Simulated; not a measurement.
# Y2Mn2O6, a composed functional: a self-consistent calculation at fixed positions

Program: an electronic-structure code (development build), plane waves with its own PAW datasets. The cell is strained, with displaced atoms. It was generated, and needn't be a real material.

## Input

Lengths are in Å, energies in eV and positions fractional. Keys for the starting density, mixing and convergence are left out.

```yaml
crystal:
  lattice:
    - [1.792721, 3.027404, -0.02027]
    - [-3.60549, 0.011569, 0.022528]
    - [-0.070459, -0.032525, 11.185135]
  atoms:
    - { symbol: "Y", position: [0.022877, 0.004038, 0.999576] }
    - { symbol: "Y", position: [0.993877, 0.990313, 0.498526] }
    - { symbol: Mn, position: [0.658335, 0.335086, 0.252967] }
    - { symbol: Mn, position: [0.34718, 0.677052, 0.748093] }
    - { symbol: O, position: [0.98328, 0.990169, 0.24582] }
    - { symbol: O, position: [0.006475, 0.999802, 0.748669] }
    - { symbol: O, position: [0.652437, 0.342585, 0.081673] }
    - { symbol: O, position: [0.35394, 0.700855, 0.587224] }
    - { symbol: O, position: [0.644775, 0.332751, 0.413073] }
    - { symbol: O, position: [0.340763, 0.678689, 0.912166] }
kpoints:
  mp_grid: { grid: [6, 6, 2], shift: [0.5, 0.0, 0.0] }
magnetization:
  spin_polarized: false
scf:
  occupations: { method: gaussian, width: 0.0451 }
  lower_state_search: "off"
hamiltonian:
  pseudopotentials: { kind: paw }
  xc: { exchange: r2scan, correlation: pbe }
basis:
  ecutwfc: 500
```

## Result

- Free energy: -18945.4027 eV per cell, -1894.5403 eV per atom (its zero depends on the PAW datasets)
- Energy extrapolated to zero smearing: -18945.3997 eV per cell
- Valence electrons: 88
- k-points at the start of the run: 36
- Spin: not polarised

Electrons near each atom are the smooth valence density's integral over a sphere (radii in Å: Y 1.40, Mn 1.40, O 0.95). The spheres may overlap, only waves up to 11 Å⁻¹ are summed, and the values aren't ionic charges.

| Atom | Electrons |
|---|---|
| Y 1 | 9.07 |
| Y 2 | 9.04 |
| Mn 3 | 15.14 |
| Mn 4 | 15.27 |
| O 5 | 5.66 |
| O 6 | 5.66 |
| O 7 | 5.85 |
| O 8 | 5.88 |
| O 9 | 5.87 |
| O 10 | 5.84 |

Long-wave Fourier components of the smooth valence density, as its integral over the cell times exp(-iG·r), in electrons:

| h k l | d, Å | Re | Im |
|---|---|---|---|
| 0 0 1 | 11.184 | -0.22 | 0.14 |
| 0 0 2 | 5.592 | -9.87 | 0.09 |
| 0 0 3 | 3.728 | 1.24 | -0.16 |
| 0 1 0 | 3.108 | 1.87 | 1.55 |
| 1 -1 0 | 3.090 | 1.80 | -1.83 |
| 1 0 0 | 3.033 | -2.67 | -0.18 |
| 0 1 1 | 3.001 | -26.8 | 0.78 |
| 1 -1 -1 | 2.989 | 26.5 | 0.89 |
| 0 1 -1 | 2.989 | 25.6 | -1.88 |
| 1 -1 1 | 2.968 | -25.6 | -1.73 |
| 1 0 -1 | 2.932 | -24.4 | -0.68 |
| 1 0 1 | 2.923 | 25.6 | -1.25 |
| 0 0 4 | 2.796 | 28.2 | 0.29 |
| 0 1 2 | 2.726 | 7.49 | -0.98 |

This state isn't known to be the ground state.
